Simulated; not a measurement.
# LaPt9Mg2C, r2SCAN: a self-consistent calculation at fixed positions

Program: an electronic-structure code (development build), plane waves with its own PAW datasets. The cell is a crystal's, with a point defect. It was generated, and needn't be a real material.

## Input

Lengths are in Å, energies in eV and positions fractional. Keys for the starting density, mixing and convergence are left out.

```yaml
crystal:
  lattice:
    - [5.468318, 0.028043, 0.058105]
    - [-2.709873, 4.476916, 0.020512]
    - [0.077719, -2.901456, 8.200269]
  atoms:
    - { symbol: La, position: [0.996132, 0.99874, 0.997591] }
    - { symbol: Pt, position: [0.507055, 0.003989, 0.501493] }
    - { symbol: Pt, position: [0.670516, 0.332285, 0.99703] }
    - { symbol: Pt, position: [0.329278, 0.662684, 0.99895] }
    - { symbol: Pt, position: [0.590294, 0.662653, 0.253809] }
    - { symbol: Pt, position: [0.588465, 0.174693, 0.256468] }
    - { symbol: Pt, position: [0.080232, 0.673744, 0.260166] }
    - { symbol: Pt, position: [0.412214, 0.331015, 0.741699] }
    - { symbol: Pt, position: [0.916176, 0.327624, 0.744181] }
    - { symbol: Pt, position: [0.416927, 0.829526, 0.743372] }
    - { symbol: Mg, position: [0.144543, 0.289552, 0.432247] }
    - { symbol: Mg, position: [0.861472, 0.713466, 0.56832] }
    - { symbol: C, position: [0.47962, 0.425031, 0.553141] }
kpoints:
  mp_grid: { grid: [4, 4, 3], shift: [0.0, 0.5, 0.5] }
magnetization:
  spin_polarized: false
scf:
  occupations: { method: fermi_dirac, width: 0.0969 }
  lower_state_search: "off"
hamiltonian:
  pseudopotentials: { kind: paw }
  xc: r2scan
basis:
  ecutwfc: 500
```

## Result

- Free energy: -123201.7550 eV per cell, -9477.0581 eV per atom (its zero depends on the PAW datasets)
- Energy extrapolated to zero smearing: -123201.6470 eV per cell
- Valence electrons: 197
- k-points at the start of the run: 24
- Spin: not polarised

Electrons near each atom are the smooth valence density's integral over a sphere (radii in Å: La 1.40, Pt 1.40, Mg 1.40, C 1.06). The spheres may overlap, only waves up to 11 Å⁻¹ are summed, and the values aren't ionic charges.

| Atom | Electrons |
|---|---|
| La 1 | 8.24 |
| Pt 2 | 17.53 |
| Pt 3 | 17.39 |
| Pt 4 | 17.35 |
| Pt 5 | 17.29 |
| Pt 6 | 17.37 |
| Pt 7 | 17.26 |
| Pt 8 | 17.70 |
| Pt 9 | 17.32 |
| Pt 10 | 17.43 |
| Mg 11 | 9.47 |
| Mg 12 | 9.45 |
| C 13 | 4.22 |

Long-wave Fourier components of the smooth valence density, as its integral over the cell times exp(-iG·r), in electrons:

| h k l | d, Å | Re | Im |
|---|---|---|---|
| 0 0 1 | 8.230 | 1.25 | 1.93 |
| 1 0 0 | 4.634 | -38.1 | 1.13 |
| 1 -1 0 | 4.563 | -32.4 | -1.50 |
| 0 1 -1 | 4.400 | -33.3 | 1.56 |
| 1 -1 1 | 4.361 | -15.4 | 1.61 |
| 1 0 -1 | 4.342 | -8.84 | 1.96 |
| 0 1 0 | 4.250 | -14.5 | -2.21 |
| 0 0 2 | 4.115 | -21.2 | -1.31 |
| 1 0 1 | 3.791 | 9.83 | -0.98 |
| 1 -1 -1 | 3.701 | 4.82 | 1.36 |
| 0 1 -2 | 3.593 | 4.50 | -2.16 |
| 1 -1 2 | 3.397 | 0.12 | -1.99 |
| 0 1 1 | 3.359 | 1.90 | 1.20 |
| 1 0 -2 | 3.351 | -2.27 | -3.31 |

This state isn't known to be the ground state.
